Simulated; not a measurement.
# Fe2Rb2S4, PBE: a self-consistent calculation at fixed positions

Program: an electronic-structure code (development build), plane waves with its own PAW datasets. The cell matches entry 1008339 of the Crystallography Open Database, at 1.012 times its volume per atom.

## Input

Lengths are in Å, energies in eV and positions fractional. Keys for the starting density, mixing and convergence are left out.

```yaml
crystal:
  lattice:
    - [3.626217, 5.88639, 0.0]
    - [3.626217, -5.88639, 0.0]
    - [2.042399, 0.0, -5.055126]
  atoms:
    - { symbol: Fe, position: [0.9976, 0.0024, 0.75] }
    - { symbol: Fe, position: [0.0024, 0.9976, 0.25] }
    - { symbol: Rb, position: [0.3553, 0.6447, 0.75] }
    - { symbol: Rb, position: [0.6447, 0.3553, 0.25] }
    - { symbol: S, position: [0.2966, 0.0844, 0.9019] }
    - { symbol: S, position: [0.9156, 0.7034, 0.5981] }
    - { symbol: S, position: [0.7034, 0.9156, 0.0981] }
    - { symbol: S, position: [0.0844, 0.2966, 0.4019] }
kpoints:
  mp_grid: { grid: [3, 3, 4], shift: [0.5, 0.5, 0.0] }
magnetization:
  spin_polarized: false
scf:
  occupations: { method: fermi_dirac }
  lower_state_search: "off"
hamiltonian:
  pseudopotentials: { kind: paw }
  xc: pbe
basis:
  ecutwfc: 420
```

## Result

- Free energy: -19109.4810 eV per cell, -2388.6851 eV per atom (its zero depends on the PAW datasets)
- Energy extrapolated to zero smearing: -19109.3318 eV per cell
- Valence electrons: 74
- k-points at the start of the run: 14
- Spin: not polarised

Electrons near each atom are the smooth valence density's integral over a sphere (radii in Å: Fe 1.40, Rb 1.40, S 1.32). The spheres may overlap, only waves up to 11 Å⁻¹ are summed, and the values aren't ionic charges.

| Atom | Electrons |
|---|---|
| Fe 1 | 15.94 |
| Fe 2 | 15.94 |
| Rb 3 | 7.45 |
| Rb 4 | 7.45 |
| S 5 | 5.32 |
| S 6 | 5.32 |
| S 7 | 5.32 |
| S 8 | 5.32 |

Long-wave Fourier components of the smooth valence density, as its integral over the cell times exp(-iG·r), in electrons:

| h k l | d, Å | Re | Im |
|---|---|---|---|
| 1 -1 0 | 5.886 | 30.1 | 0.00 |
| 0 1 0 | 5.839 | 25.8 | 0.00 |
| 1 0 0 | 5.839 | 25.8 | 0.00 |
| 0 1 1 | 4.641 | -3.47 | 0.00 |
| 1 0 1 | 4.641 | 3.47 | 0.00 |
| 1 -1 1 | 3.835 | -2.98 | 0.00 |
| 1 -1 -1 | 3.835 | 2.98 | 0.00 |
| 1 -2 0 | 3.389 | 30.9 | 0.00 |
| 2 -1 0 | 3.389 | 30.9 | 0.00 |
| 1 1 0 | 3.362 | 24.5 | 0.00 |
| 0 1 -1 | 3.324 | 14.5 | 0.00 |
| 1 0 -1 | 3.324 | -14.5 | 0.00 |
| 1 -2 -1 | 3.099 | 3.02 | 0.00 |
| 2 -1 1 | 3.099 | -3.02 | 0.00 |

This state isn't known to be the ground state.
